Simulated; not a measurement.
# Te2Au2Rb2, HSE06: a self-consistent calculation at fixed positions

Program: an electronic-structure code (development build), plane waves with its own PAW datasets. The cell is strained, with displaced atoms. It was generated, and needn't be a real material.

## Input

Lengths are in Å, energies in eV and positions fractional. Keys for the starting density, mixing and convergence are left out.

```yaml
crystal:
  lattice:
    - [5.869499, 0.004925, -0.005841]
    - [0.004213, 5.02068, -0.001631]
    - [-0.007089, -0.002314, 7.122559]
  atoms:
    - { symbol: Te, position: [0.275183, 0.980411, 0.323951] }
    - { symbol: Te, position: [0.72239, 0.01241, 0.753616] }
    - { symbol: Au, position: [0.981908, 0.975131, 0.038898] }
    - { symbol: Au, position: [0.486389, 0.061537, 0.004124] }
    - { symbol: Rb, position: [0.27278, 0.481993, 0.707571] }
    - { symbol: Rb, position: [0.773719, 0.545519, 0.332724] }
kpoints:
  mp_grid: { grid: [2, 2, 2], shift: [0, 0, 0] }
magnetization:
  spin_polarized: false
scf:
  occupations: { method: fermi_dirac }
hamiltonian:
  pseudopotentials: { kind: paw }
  xc: hse06
basis:
  ecutwfc: 420
```

## Result

The hybrid ran on the mesh above. Its free energy and density were then corrected to a 3×4×3 mesh, by adding the change that a PBE run showed between the two meshes.

- Free energy: -46816.2198 eV per cell, -7802.7033 eV per atom (its zero depends on the PAW datasets)
- Valence electrons: 88
- k-points at the start of the run: 8
- Spin: not polarised

Electrons near each atom are the smooth valence density's integral over a sphere (radii in Å: Te 1.40, Au 1.40, Rb 1.40). The spheres may overlap, only waves up to 11 Å⁻¹ are summed, and the values aren't ionic charges.

| Atom | Electrons |
|---|---|
| Te 1 | 14.21 |
| Te 2 | 14.48 |
| Au 3 | 17.93 |
| Au 4 | 18.16 |
| Rb 5 | 7.47 |
| Rb 6 | 7.47 |

Long-wave Fourier components of the smooth valence density, as the integral over the cell of the density times exp(-iG·r), in electrons:

| h k l | d, Å | Re | Im |
|---|---|---|---|
| 0 0 1 | 7.122 | 22.3 | -2.41 |
| 1 0 0 | 5.870 | -4.54 | 0.40 |
| 0 1 0 | 5.021 | 43.5 | -1.83 |
| 1 0 -1 | 4.534 | 12.0 | 10.1 |
| 1 0 1 | 4.525 | -11.7 | -0.52 |
| 0 1 -1 | 4.105 | 21.9 | -1.30 |
| 0 1 1 | 4.102 | 31.2 | -7.80 |
| 1 1 0 | 3.818 | -3.40 | 8.29 |
| 1 -1 0 | 3.812 | -2.28 | -6.93 |
| 0 0 2 | 3.561 | 0.95 | 4.05 |
| 1 1 -1 | 3.368 | 27.6 | 14.4 |
| 1 1 1 | 3.363 | -25.9 | 11.4 |
| 1 -1 -1 | 3.362 | 29.1 | 1.59 |
| 1 -1 1 | 3.360 | -26.0 | -2.87 |

This state isn't known to be the ground state.
